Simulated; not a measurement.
# Li2Lu2F7, r2SCAN: a self-consistent calculation at fixed positions

Program: an electronic-structure code (development build), plane waves with its own PAW datasets. The cell is a crystal's, with a point defect. It was generated, and needn't be a real material.

## Input

Lengths are in Å, energies in eV and positions fractional. Keys for the starting density, mixing and convergence are left out.

```yaml
crystal:
  lattice:
    - [-0.002808, 5.010928, -0.005078]
    - [4.963668, -0.002808, 0.024423]
    - [2.455244, 2.509297, -5.146001]
  atoms:
    - { symbol: Li, position: [0.364633, 0.114542, 0.777191] }
    - { symbol: Li, position: [0.615573, 0.851637, 0.276677] }
    - { symbol: Lu, position: [0.887815, 0.651231, 0.73187] }
    - { symbol: Lu, position: [0.160181, 0.398769, 0.203318] }
    - { symbol: F, position: [0.161619, 0.051803, 0.591273] }
    - { symbol: F, position: [0.539667, 0.225629, 0.072896] }
    - { symbol: F, position: [0.725677, 0.362138, 0.588725] }
    - { symbol: F, position: [0.168489, 0.350476, 0.869885] }
    - { symbol: F, position: [0.84714, 0.947756, 0.4208] }
    - { symbol: F, position: [0.466611, 0.76295, 0.909578] }
    - { symbol: F, position: [0.246079, 0.622371, 0.399597] }
kpoints:
  mp_grid: { grid: [4, 4, 4], shift: [0.0, 0.0, 0.5] }
magnetization:
  spin_polarized: false
scf:
  occupations: { method: cold, width: 0.012 }
  lower_state_search: "off"
hamiltonian:
  pseudopotentials: { kind: paw }
  xc: r2scan
basis:
  ecutwfc: 500
```

## Result

- Free energy: -35585.0910 eV per cell, -3235.0083 eV per atom (its zero depends on the PAW datasets)
- Energy extrapolated to zero smearing: -35585.0909 eV per cell
- Valence electrons: 105
- k-points at the start of the run: 32
- Spin: not polarised

Electrons near each atom are the smooth valence density's integral over a sphere (radii in Å: Li 1.40, Lu 1.40, F 0.96). The spheres may overlap, only waves up to 11 Å⁻¹ are summed, and the values aren't ionic charges.

| Atom | Electrons |
|---|---|
| Li 1 | 4.96 |
| Li 2 | 3.43 |
| Lu 3 | 23.23 |
| Lu 4 | 23.18 |
| F 5 | 6.80 |
| F 6 | 6.80 |
| F 7 | 6.77 |
| F 8 | 6.83 |
| F 9 | 6.83 |
| F 10 | 6.85 |
| F 11 | 6.83 |

Long-wave Fourier components of the smooth valence density, as its integral over the cell times exp(-iG·r), in electrons:

| h k l | d, Å | Re | Im |
|---|---|---|---|
| 0 0 1 | 5.155 | -2.44 | 6.20 |
| 1 0 1 | 4.511 | -35.3 | -4.44 |
| 1 0 0 | 4.503 | 20.4 | -9.71 |
| 0 1 0 | 4.489 | -24.3 | -0.70 |
| 0 1 1 | 4.455 | -27.8 | -6.86 |
| 1 -1 0 | 3.528 | 2.77 | 4.83 |
| 1 1 1 | 3.524 | 1.07 | -3.94 |
| 1 -1 1 | 2.923 | 33.0 | 12.4 |
| 1 1 0 | 2.917 | -29.0 | 11.5 |
| 1 1 2 | 2.902 | 35.3 | -1.28 |
| 1 -1 -1 | 2.900 | -38.4 | 7.46 |
| 0 1 -1 | 2.839 | 9.69 | -9.48 |
| 1 0 2 | 2.837 | -16.8 | -2.53 |
| 1 0 -1 | 2.832 | 7.90 | -14.0 |

This state isn't known to be the ground state.
